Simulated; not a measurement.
# RuCl2Co4Sc2Sn2, r2SCAN +U: a self-consistent calculation at fixed positions

Program: an electronic-structure code (development build), plane waves with its own PAW datasets. The cell is a stack of two films. It was generated, and needn't be a real material.

## Input

Lengths are in Å, energies in eV and positions fractional. Keys for the starting density, mixing and convergence are left out.

```yaml
crystal:
  lattice:
    - [4.207649, -0.012976, 0.02192]
    - [2.115061, -3.609171, -0.017716]
    - [0.076949, 0.11624, 13.808627]
  atoms:
    - { symbol: Ru, position: [0.922233, 0.998815, 0.146788] }
    - { symbol: Cl, position: [0.248138, 0.373392, 0.266292] }
    - { symbol: Cl, position: [0.602929, 0.69646, 0.09346] }
    - { symbol: Co, position: [0.555077, 0.906822, 0.647648] }
    - { symbol: Co, position: [0.993045, 0.09833, 0.970583] }
    - { symbol: Co, position: [0.880219, 0.154301, 0.493358] }
    - { symbol: Co, position: [0.262711, 0.483357, 0.791132] }
    - { symbol: Sc, position: [0.594752, 0.76967, 0.42467] }
    - { symbol: Sc, position: [0.944655, 0.072664, 0.731347] }
    - { symbol: Sn, position: [0.330123, 0.432436, 0.556468] }
    - { symbol: Sn, position: [0.637554, 0.773201, 0.883307] }
kpoints:
  mp_grid: { grid: [5, 5, 2], shift: [0.5, 0.0, 0.0] }
magnetization:
  spin_polarized: false
scf:
  occupations: { method: fermi_dirac }
  lower_state_search: "off"
hamiltonian:
  pseudopotentials: { kind: paw }
  xc: r2scan
  hubbard:
    projectors: all-electron-ortho-atomic
    sites: [{ species: Ru, l: d, u_eff: 3.19 }]
basis:
  ecutwfc: 500
```

## Result

- Free energy: -44935.7781 eV per cell, -4085.0707 eV per atom (its zero depends on the PAW datasets)
- Energy extrapolated to zero smearing: -44935.6122 eV per cell
- Valence electrons: 148
- k-points at the start of the run: 26
- Spin: not polarised

Electrons near each atom are the smooth valence density's integral over a sphere (radii in Å: Ru 1.40, Cl 1.28, Co 1.39, Sc 1.40, Sn 1.40). The spheres may overlap, only waves up to 11 Å⁻¹ are summed, and the values aren't ionic charges.

| Atom | Electrons |
|---|---|
| Ru 1 | 14.82 |
| Cl 2 | 6.16 |
| Cl 3 | 6.29 |
| Co 4 | 16.75 |
| Co 5 | 16.37 |
| Co 6 | 17.04 |
| Co 7 | 16.68 |
| Sc 8 | 9.54 |
| Sc 9 | 9.85 |
| Sn 10 | 12.70 |
| Sn 11 | 12.34 |

Eigenvalues of the Hubbard occupation matrices (for one spin):

- Ru 1 4d: 0.23 0.52 0.92 0.97 0.98

Long-wave Fourier components of the smooth valence density, as its integral over the cell times exp(-iG·r), in electrons:

| h k l | d, Å | Re | Im |
|---|---|---|---|
| 0 0 1 | 13.807 | -5.05 | 28.6 |
| 0 0 2 | 6.903 | 11.9 | -8.76 |
| 0 0 3 | 4.602 | -20.0 | -2.16 |
| 1 1 0 | 3.643 | 12.0 | 2.70 |
| 1 0 0 | 3.623 | 6.40 | 9.87 |
| 0 1 0 | 3.602 | 23.7 | -2.84 |
| 1 1 1 | 3.524 | 1.57 | -16.0 |
| 1 1 -1 | 3.522 | 13.7 | 2.34 |
| 1 0 1 | 3.520 | 26.6 | -11.8 |
| 0 1 -1 | 3.500 | 8.99 | 10.1 |
| 1 0 -1 | 3.490 | 9.48 | 10.8 |
| 0 1 1 | 3.472 | 3.02 | 3.53 |
| 0 0 4 | 3.452 | 7.24 | 11.0 |
| 1 0 2 | 3.232 | 12.6 | 20.2 |

This state isn't known to be the ground state.
